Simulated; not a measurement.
# CaAu2Sn2, a composed functional: a self-consistent calculation at fixed positions

Program: an electronic-structure code (development build), plane waves with its own PAW datasets. The cell is a known structure type with other elements put in, then strained and with its atoms displaced. It was generated, and needn't be a real material.

## Input

Lengths are in Å, energies in eV and positions fractional. Keys for the starting density, mixing and convergence are left out.

```yaml
crystal:
  lattice:
    - [0.030029, 4.615382, 0.024632]
    - [4.889564, 0.030029, 0.009721]
    - [2.448572, 2.294264, -5.364195]
  atoms:
    - { symbol: Ca, position: [0.997689, 0.003872, 0.997205] }
    - { symbol: Au, position: [0.746425, 0.253819, 0.497678] }
    - { symbol: Au, position: [0.253424, 0.750431, 0.500579] }
    - { symbol: Sn, position: [0.372249, 0.378871, 0.248] }
    - { symbol: Sn, position: [0.622286, 0.612213, 0.758044] }
kpoints:
  mp_grid: { grid: [4, 4, 4], shift: [0.5, 0.0, 0.0] }
magnetization:
  spin_polarized: false
scf:
  occupations: { method: gaussian, width: 0.0269 }
  lower_state_search: "off"
hamiltonian:
  pseudopotentials: { kind: paw }
  xc: { exchange: rpw86, correlation: pbe }
basis:
  ecutwfc: 420
```

## Result

- Free energy: -40442.3054 eV per cell, -8088.4611 eV per atom (its zero depends on the PAW datasets)
- Energy extrapolated to zero smearing: -40442.3047 eV per cell
- Valence electrons: 76
- k-points at the start of the run: 32
- Spin: not polarised

Electrons near each atom are the smooth valence density's integral over a sphere (radii in Å: Ca 1.40, Au 1.40, Sn 1.40). The spheres may overlap, only waves up to 11 Å⁻¹ are summed, and the values aren't ionic charges.

| Atom | Electrons |
|---|---|
| Ca 1 | 8.33 |
| Au 2 | 17.91 |
| Au 3 | 17.91 |
| Sn 4 | 12.45 |
| Sn 5 | 12.44 |

Long-wave Fourier components of the smooth valence density, as its integral over the cell times exp(-iG·r), in electrons:

| h k l | d, Å | Re | Im |
|---|---|---|---|
| 0 0 1 | 5.381 | -23.8 | -0.05 |
| 0 1 0 | 4.458 | -8.89 | -0.61 |
| 0 1 1 | 4.445 | -7.44 | -0.18 |
| 1 0 0 | 4.258 | -8.31 | -0.15 |
| 1 0 1 | 4.225 | -7.17 | 0.26 |
| 1 1 1 | 3.377 | -1.80 | 0.71 |
| 1 -1 0 | 3.335 | -1.82 | -0.31 |
| 0 1 -1 | 2.898 | 16.0 | 0.24 |
| 0 1 2 | 2.887 | 16.5 | -0.05 |
| 1 1 0 | 2.874 | 28.7 | -0.31 |
| 1 1 2 | 2.847 | 27.8 | 0.09 |
| 1 0 -1 | 2.847 | 16.2 | 0.36 |
| 1 -1 -1 | 2.841 | 27.2 | 0.30 |
| 1 -1 1 | 2.829 | 28.7 | 0.69 |

This state isn't known to be the ground state.
